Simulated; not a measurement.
# Co6Sm2B4, PBE: a self-consistent calculation at fixed positions

Program: an electronic-structure code (development build), plane waves with its own PAW datasets. The cell matches entry 1510623 of the Crystallography Open Database, at 1.001 times its volume per atom.

## Input

Lengths are in Å, energies in eV and positions fractional. Keys for the starting density, mixing and convergence are left out.

```yaml
crystal:
  lattice:
    - [2.54042913, 4.4001493, 0.0]
    - [7.6212874, -4.4001493, 0.0]
    - [0.0, 0.0, 3.03210896]
  atoms:
    - { symbol: Co, position: [0.25, 0.25, 0.5] }
    - { symbol: Co, position: [0.75, 0.75, 0.5] }
    - { symbol: Co, position: [0.0, 0.5, 0.5] }
    - { symbol: Co, position: [0.5, 0.0, 0.5] }
    - { symbol: Co, position: [0.25, 0.75, 0.5] }
    - { symbol: Co, position: [0.75, 0.25, 0.5] }
    - { symbol: Sm, position: [0.0, 0.0, 0.0] }
    - { symbol: Sm, position: [0.5, 0.5, 0.0] }
    - { symbol: B, position: [0.0, 0.3333, 0.0] }
    - { symbol: B, position: [0.5, 0.8333, 0.0] }
    - { symbol: B, position: [0.49995, 0.16665, 0.0] }
    - { symbol: B, position: [0.99995, 0.66665, 0.0] }
kpoints:
  mp_grid: { grid: [4, 2, 6], shift: [0.0, 0.5, 0.5] }
magnetization:
  spin_polarized: true
scf:
  occupations: { method: fermi_dirac }
hamiltonian:
  pseudopotentials: { kind: paw }
  xc: pbe
basis:
  ecutwfc: 420
```

## Result

- Free energy: -47873.9674 eV per cell, -3989.4973 eV per atom (its zero depends on the PAW datasets)
- Energy extrapolated to zero smearing: -47873.6013 eV per cell
- Valence electrons: 146
- k-points at the start of the run: 12
- Spin: collinear
- Total spin moment of the cell: about 9.0 μB

Electrons near each atom are the smooth valence density's integral over a sphere (radii in Å: Co 1.39, Sm 1.40, B 1.15). The spheres may overlap, only waves up to 11 Å⁻¹ are summed, and the values aren't ionic charges. The spin moments are the program's own, from other spheres that don't overlap.

| Atom | Electrons | Spin moment, μB |
|---|---|---|
| Co 1 | 17.25 | -0.38 |
| Co 2 | 17.25 | -0.38 |
| Co 3 | 17.25 | -0.38 |
| Co 4 | 17.25 | -0.38 |
| Co 5 | 17.25 | -0.38 |
| Co 6 | 17.25 | -0.38 |
| Sm 7 | 13.86 | 5.38 |
| Sm 8 | 13.86 | 5.38 |
| B 9 | 2.90 | 0.00 |
| B 10 | 2.90 | 0.00 |
| B 11 | 2.90 | 0.00 |
| B 12 | 2.90 | 0.00 |

Long-wave Fourier components of the smooth valence density, as its integral over the cell times exp(-iG·r), in electrons:

| h k l | d, Å | Re | Im |
|---|---|---|---|
| 0 2 0 | 4.400 | -10.1 | 0.00 |
| 1 1 0 | 4.400 | -10.1 | 0.00 |
| 1 -1 0 | 4.400 | -10.1 | 0.00 |
| 0 0 1 | 3.032 | -52.8 | 0.00 |
| 1 3 0 | 2.540 | -4.62 | 0.00 |
| 1 -3 0 | 2.540 | -4.62 | 0.00 |
| 2 0 0 | 2.540 | -4.65 | 0.00 |
| 0 2 1 | 2.497 | 34.9 | 0.00 |
| 0 2 -1 | 2.497 | 34.9 | 0.00 |
| 1 1 1 | 2.497 | 34.9 | 0.00 |
| 1 1 -1 | 2.497 | 34.9 | 0.00 |
| 1 -1 1 | 2.497 | 34.9 | 0.00 |
| 1 -1 -1 | 2.497 | 34.9 | 0.00 |
| 0 4 0 | 2.200 | 72.3 | 0.00 |

This state isn't known to be the ground state. An open f shell has many self-consistent states, and a run often ends in a higher one.
